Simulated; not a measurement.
# O8Nb2P2, a composed functional: a self-consistent calculation at fixed positions

Program: an electronic-structure code (development build), plane waves with its own PAW datasets. The cell is a known structure type with other elements put in, at an estimated volume. It was generated, and needn't be a real material.

## Input

Lengths are in Å, energies in eV and positions fractional. Keys for the starting density, mixing and convergence are left out.

```yaml
crystal:
  lattice:
    - [2.696214, 4.00639, 0.0]
    - [2.696214, -4.00639, 0.0]
    - [0.0, 0.0, -6.477903]
  atoms:
    - { symbol: O, position: [0.2449, 0.7551, 0.9511] }
    - { symbol: O, position: [0.7551, 0.2449, 0.4511] }
    - { symbol: O, position: [0.7551, 0.2449, 0.0489] }
    - { symbol: O, position: [0.2449, 0.7551, 0.5489] }
    - { symbol: Nb, position: [0.0, 0.0, 0.0] }
    - { symbol: Nb, position: [0.0, 0.0, 0.5] }
    - { symbol: O, position: [0.7118, 0.7756, 0.75] }
    - { symbol: O, position: [0.2882, 0.2244, 0.25] }
    - { symbol: O, position: [0.7756, 0.7118, 0.25] }
    - { symbol: O, position: [0.2244, 0.2882, 0.75] }
    - { symbol: P, position: [0.351, 0.649, 0.75] }
    - { symbol: P, position: [0.649, 0.351, 0.25] }
kpoints:
  mp_grid: { grid: [4, 4, 3], shift: [0.0, 0.0, 0.0] }
magnetization:
  spin_polarized: false
scf:
  occupations: { method: fermi_dirac }
  lower_state_search: "off"
hamiltonian:
  pseudopotentials: { kind: paw }
  xc:
    exchange: { pbe: { weight: 1.0, kappa: 1.068, mu: 0.1737 } }
    correlation: lda
basis:
  ecutwfc: 420
```

## Result

- Free energy: -15250.0440 eV per cell, -1270.8370 eV per atom (its zero depends on the PAW datasets)
- Energy extrapolated to zero smearing: -15249.8899 eV per cell
- Valence electrons: 84
- k-points at the start of the run: 14
- Spin: not polarised

Electrons near each atom are the smooth valence density's integral over a sphere (radii in Å: O 0.95, Nb 1.40, P 1.39). The spheres may overlap, only waves up to 11 Å⁻¹ are summed, and the values aren't ionic charges.

| Atom | Electrons |
|---|---|
| O 1 | 5.95 |
| O 2 | 5.95 |
| O 3 | 5.95 |
| O 4 | 5.95 |
| Nb 5 | 11.72 |
| Nb 6 | 11.72 |
| O 7 | 5.91 |
| O 8 | 5.91 |
| O 9 | 5.91 |
| O 10 | 5.91 |
| P 11 | 8.83 |
| P 12 | 8.83 |

Long-wave Fourier components of the smooth valence density, as its integral over the cell times exp(-iG·r), in electrons:

| h k l | d, Å | Re | Im |
|---|---|---|---|
| 0 1 0 | 4.474 | 15.1 | 0.00 |
| 1 0 0 | 4.474 | 15.1 | 0.00 |
| 1 -1 0 | 4.006 | 14.1 | 0.00 |
| 0 1 1 | 3.681 | -9.70 | 0.00 |
| 0 1 -1 | 3.681 | 9.70 | 0.00 |
| 1 0 1 | 3.681 | 9.70 | 0.00 |
| 1 0 -1 | 3.681 | -9.70 | 0.00 |
| 1 -1 1 | 3.407 | -10.7 | 0.00 |
| 1 -1 -1 | 3.407 | 10.7 | 0.00 |
| 0 0 2 | 3.239 | 7.63 | 0.00 |
| 1 1 0 | 2.696 | 14.4 | 0.00 |
| 0 1 2 | 2.623 | 14.0 | 0.00 |
| 0 1 -2 | 2.623 | 14.0 | 0.00 |
| 1 0 2 | 2.623 | 14.0 | 0.00 |

This state isn't known to be the ground state.
